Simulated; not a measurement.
# HSiGaCa, a composed functional: a self-consistent calculation at fixed positions

Program: an electronic-structure code (development build), plane waves with its own PAW datasets. The cell is strained, with displaced atoms. It was generated, and needn't be a real material.

## Input

Lengths are in Å, energies in eV and positions fractional. Keys for the starting density, mixing and convergence are left out.

```yaml
crystal:
  lattice:
    - [4.056739, 0.068378, -0.063277]
    - [-1.969152, 3.554382, 0.011954]
    - [-0.073666, -0.026461, 4.696146]
  atoms:
    - { symbol: H, position: [0.687648, 0.383438, 0.942472] }
    - { symbol: Si, position: [0.350813, 0.665114, 0.434254] }
    - { symbol: Ga, position: [0.659998, 0.369703, 0.554671] }
    - { symbol: Ca, position: [0.970455, 0.010053, 0.0078] }
kpoints:
  mp_grid: { grid: [5, 5, 4], shift: [0.5, 0.5, 0.0] }
magnetization:
  spin_polarized: false
scf:
  occupations: { method: gaussian, width: 0.0305 }
  lower_state_search: "off"
hamiltonian:
  pseudopotentials: { kind: paw }
  xc: { exchange: { rpw86: 0.85, b88: 0.15 }, correlation: pbe }
basis:
  ecutwfc: 420
```

## Result

- Free energy: -6307.3868 eV per cell, -1576.8467 eV per atom (its zero depends on the PAW datasets)
- Energy extrapolated to zero smearing: -6307.3868 eV per cell
- Valence electrons: 28
- k-points at the start of the run: 51
- Spin: not polarised

Electrons near each atom are the smooth valence density's integral over a sphere (radii in Å: H 0.66, Si 1.40, Ga 1.40, Ca 1.40). The spheres may overlap, only waves up to 11 Å⁻¹ are summed, and the values aren't ionic charges.

| Atom | Electrons |
|---|---|
| H 1 | 0.68 |
| Si 2 | 3.52 |
| Ga 3 | 12.35 |
| Ca 4 | 8.45 |

Long-wave Fourier components of the smooth valence density, as its integral over the cell times exp(-iG·r), in electrons:

| h k l | d, Å | Re | Im |
|---|---|---|---|
| 0 0 1 | 4.694 | -4.24 | 2.62 |
| 0 1 0 | 3.587 | -1.93 | -6.68 |
| 1 0 0 | 3.580 | -0.41 | 8.93 |
| 1 -1 0 | 3.480 | 2.67 | -7.15 |
| 1 0 -1 | 2.893 | 13.2 | -3.02 |
| 0 1 -1 | 2.864 | 8.34 | 6.84 |
| 0 1 1 | 2.836 | 13.6 | 2.29 |
| 1 -1 -1 | 2.825 | 3.78 | 8.85 |
| 1 0 1 | 2.803 | 6.86 | -6.42 |
| 1 -1 1 | 2.767 | 10.6 | 6.96 |
| 0 0 2 | 2.347 | 11.2 | -4.77 |
| 1 1 0 | 2.090 | 11.4 | -1.10 |
| 1 -2 0 | 2.030 | 10.0 | 4.68 |
| 2 -1 0 | 2.027 | 10.4 | 3.68 |

This state isn't known to be the ground state.
